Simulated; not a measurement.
# RuCu, PBE with spin-orbit coupling: a self-consistent calculation at fixed positions

Program: an electronic-structure code (development build), plane waves with its own PAW datasets. The cell is a known structure type with other elements put in, then strained and with its atoms displaced. It was generated, and needn't be a real material.

## Input

Lengths are in Å, energies in eV and positions fractional. Keys for the starting density, mixing and convergence are left out.

```yaml
crystal:
  lattice:
    - [3.02495, 0.030264, -0.062373]
    - [0.030264, 2.926049, -0.0124]
    - [-0.062373, -0.0124, 2.864751]
  atoms:
    - { symbol: Ru, position: [0.497952, 0.527227, 0.479198], spin: 2, spin_axis: [-0.02177, -0.00433, 0.99975] }
    - { symbol: Cu, position: [0.006145, 0.0289, 0.999164], spin: 1, spin_axis: [-0.02177, -0.00433, 0.99975] }
kpoints:
  mp_grid: { grid: [6, 6, 6], shift: [0.5, 0.5, 0.0] }
magnetization:
  noncollinear: true
  spin_orbit: true
scf:
  occupations: { method: fermi_dirac }
hamiltonian:
  pseudopotentials: { kind: paw_fr }
  xc: pbe
basis:
  ecutwfc: 420
```

## Result

- Free energy: -12504.9187 eV per cell, -6252.4594 eV per atom (its zero depends on the PAW datasets)
- Energy extrapolated to zero smearing: -12504.8846 eV per cell
- Valence electrons: 35
- k-points at the start of the run: 216
- Spin: spinor wavefunctions, with every site's spin moment under 0.01 μB

Electrons near each atom are the smooth valence density's integral over a sphere (radii in Å: Ru 1.40, Cu 1.40). The spheres may overlap, only waves up to 11 Å⁻¹ are summed, and the values aren't ionic charges.

| Atom | Electrons |
|---|---|
| Ru 1 | 15.27 |
| Cu 2 | 19.08 |

Long-wave Fourier components of the smooth valence density, as its integral over the cell times exp(-iG·r), in electrons:

| h k l | d, Å | Re | Im |
|---|---|---|---|
| 1 0 0 | 3.022 | 4.89 | -0.69 |
| 0 1 0 | 2.925 | 4.87 | -1.00 |
| 0 0 1 | 2.863 | 5.10 | -1.13 |
| 1 0 -1 | 2.124 | 18.1 | -1.26 |
| 1 1 0 | 2.123 | 17.8 | -3.58 |
| 1 -1 0 | 2.081 | 17.5 | 2.78 |
| 0 1 -1 | 2.054 | 17.1 | -3.93 |
| 0 1 1 | 2.038 | 17.2 | -2.25 |
| 1 0 1 | 2.036 | 17.3 | 0.46 |
| 1 1 -1 | 1.735 | 5.50 | -0.97 |
| 1 -1 -1 | 1.702 | 5.48 | 1.12 |
| 1 1 1 | 1.677 | 5.34 | -1.95 |
| 1 -1 1 | 1.665 | 5.65 | 0.17 |
| 2 0 0 | 1.511 | 11.8 | -0.58 |

This state isn't known to be the ground state.
